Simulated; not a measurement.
# Sb2Cu2Dy2, r2SCAN: a self-consistent calculation at fixed positions

Program: an electronic-structure code (development build), plane waves with its own PAW datasets. The cell is a known structure type with other elements put in, then strained and with its atoms displaced. It was generated, and needn't be a real material.

## Input

Lengths are in Å, energies in eV and positions fractional. Keys for the starting density, mixing and convergence are left out.

```yaml
crystal:
  lattice:
    - [2.26697, 3.96509, 6.2e-05]
    - [-2.31043, 3.990181, 0.022748]
    - [-0.039274, 0.022799, 7.961966]
  atoms:
    - { symbol: Sb, position: [0.990126, 0.995967, 0.006724] }
    - { symbol: Sb, position: [0.014016, 0.982793, 0.498292] }
    - { symbol: Cu, position: [0.348636, 0.333789, 0.2532] }
    - { symbol: Cu, position: [0.664552, 0.671, 0.755655] }
    - { symbol: Dy, position: [0.326328, 0.336225, 0.75984] }
    - { symbol: Dy, position: [0.684607, 0.678139, 0.244161] }
kpoints:
  mp_grid: { grid: [5, 5, 3], shift: [0.5, 0.5, 0.0] }
magnetization:
  spin_polarized: false
scf:
  occupations: { method: cold, width: 0.1993 }
hamiltonian:
  pseudopotentials: { kind: paw }
  xc: r2scan
basis:
  ecutwfc: 500
```

## Result

- Free energy: -47489.0991 eV per cell, -7914.8498 eV per atom (its zero depends on the PAW datasets)
- Energy extrapolated to zero smearing: -47489.0212 eV per cell
- Valence electrons: 108
- k-points at the start of the run: 38
- Spin: not polarised

Electrons near each atom are the smooth valence density's integral over a sphere (radii in Å: Sb 1.40, Cu 1.40, Dy 1.40). The spheres may overlap, only waves up to 11 Å⁻¹ are summed, and the values aren't ionic charges.

| Atom | Electrons |
|---|---|
| Sb 1 | 13.11 |
| Sb 2 | 13.05 |
| Cu 3 | 18.41 |
| Cu 4 | 18.41 |
| Dy 5 | 17.93 |
| Dy 6 | 17.94 |

Long-wave Fourier components of the smooth valence density, as its integral over the cell times exp(-iG·r), in electrons:

| h k l | d, Å | Re | Im |
|---|---|---|---|
| 0 0 1 | 7.962 | 2.08 | -0.76 |
| 0 1 0 | 3.986 | -8.33 | 2.34 |
| 0 0 2 | 3.981 | -40.4 | 1.86 |
| 1 1 0 | 3.977 | -10.7 | 3.40 |
| 1 0 0 | 3.949 | -8.82 | 0.90 |
| 0 1 1 | 3.581 | -3.31 | -1.60 |
| 1 1 1 | 3.566 | 4.13 | 0.01 |
| 1 1 -1 | 3.550 | -6.13 | 0.53 |
| 0 1 -1 | 3.548 | 1.90 | 0.88 |
| 1 0 -1 | 3.546 | 0.18 | 2.26 |
| 1 0 1 | 3.530 | -1.60 | 1.64 |
| 0 1 2 | 2.833 | 43.8 | -1.31 |
| 1 1 2 | 2.822 | 42.4 | -2.42 |
| 1 0 -2 | 2.811 | 40.6 | 0.46 |

This state isn't known to be the ground state.
